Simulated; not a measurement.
# F6AgSn, r2SCAN: a self-consistent calculation at fixed positions

Program: an electronic-structure code (development build), plane waves with its own PAW datasets. The cell is strained, with displaced atoms. It was generated, and needn't be a real material.

## Input

Lengths are in Å, energies in eV and positions fractional. Keys for the starting density, mixing and convergence are left out.

```yaml
crystal:
  lattice:
    - [5.210974, -0.009587, -0.019104]
    - [-2.540921, 4.593597, 0.036586]
    - [0.05591, -2.707666, 4.860935]
  atoms:
    - { symbol: F, position: [0.285809, 0.875396, 0.737719] }
    - { symbol: F, position: [0.80183, 0.26423, 0.264051] }
    - { symbol: F, position: [0.580357, 0.432193, 0.706456] }
    - { symbol: F, position: [0.412861, 0.565839, 0.27982] }
    - { symbol: F, position: [0.914751, 0.150706, 0.777271] }
    - { symbol: F, position: [0.202694, 0.930346, 0.264135] }
    - { symbol: Ag, position: [0.944936, 0.995727, 0.022179] }
    - { symbol: Sn, position: [0.492885, 0.990041, 0.498407] }
kpoints:
  mp_grid: { grid: [4, 5, 4], shift: [0.0, 0.5, 0.0] }
magnetization:
  spin_polarized: false
scf:
  occupations: { method: fermi_dirac }
  lower_state_search: "off"
hamiltonian:
  pseudopotentials: { kind: paw }
  xc: r2scan
basis:
  ecutwfc: 500
```

## Result

- Free energy: -18498.6564 eV per cell, -2312.3320 eV per atom (its zero depends on the PAW datasets)
- Energy extrapolated to zero smearing: -18498.5881 eV per cell
- Valence electrons: 75
- k-points at the start of the run: 42
- Spin: not polarised

Electrons near each atom are the smooth valence density's integral over a sphere (radii in Å: F 0.96, Ag 1.40, Sn 1.40). The spheres may overlap, only waves up to 11 Å⁻¹ are summed, and the values aren't ionic charges.

| Atom | Electrons |
|---|---|
| F 1 | 6.81 |
| F 2 | 6.70 |
| F 3 | 6.77 |
| F 4 | 6.78 |
| F 5 | 6.73 |
| F 6 | 6.84 |
| Ag 7 | 18.18 |
| Sn 8 | 13.32 |

Long-wave Fourier components of the smooth valence density, as its integral over the cell times exp(-iG·r), in electrons:

| h k l | d, Å | Re | Im |
|---|---|---|---|
| 0 0 1 | 4.877 | 1.54 | -2.45 |
| 1 0 0 | 4.410 | 1.08 | 1.43 |
| 1 -1 0 | 4.337 | -0.06 | 3.15 |
| 0 1 -1 | 4.273 | 5.36 | -1.80 |
| 0 1 0 | 4.022 | 25.9 | -3.25 |
| 1 -1 1 | 3.795 | 25.2 | 6.78 |
| 1 0 -1 | 3.776 | 28.1 | 7.77 |
| 1 0 1 | 2.926 | 19.8 | 3.74 |
| 1 -1 -1 | 2.875 | 16.1 | 5.10 |
| 0 1 -2 | 2.754 | 15.9 | 5.13 |
| 1 1 -1 | 2.645 | 13.1 | 7.62 |
| 1 -2 1 | 2.620 | -4.35 | -3.12 |
| 2 -1 0 | 2.605 | 3.52 | 11.4 |
| 0 1 1 | 2.557 | 7.58 | 0.13 |

This state isn't known to be the ground state.
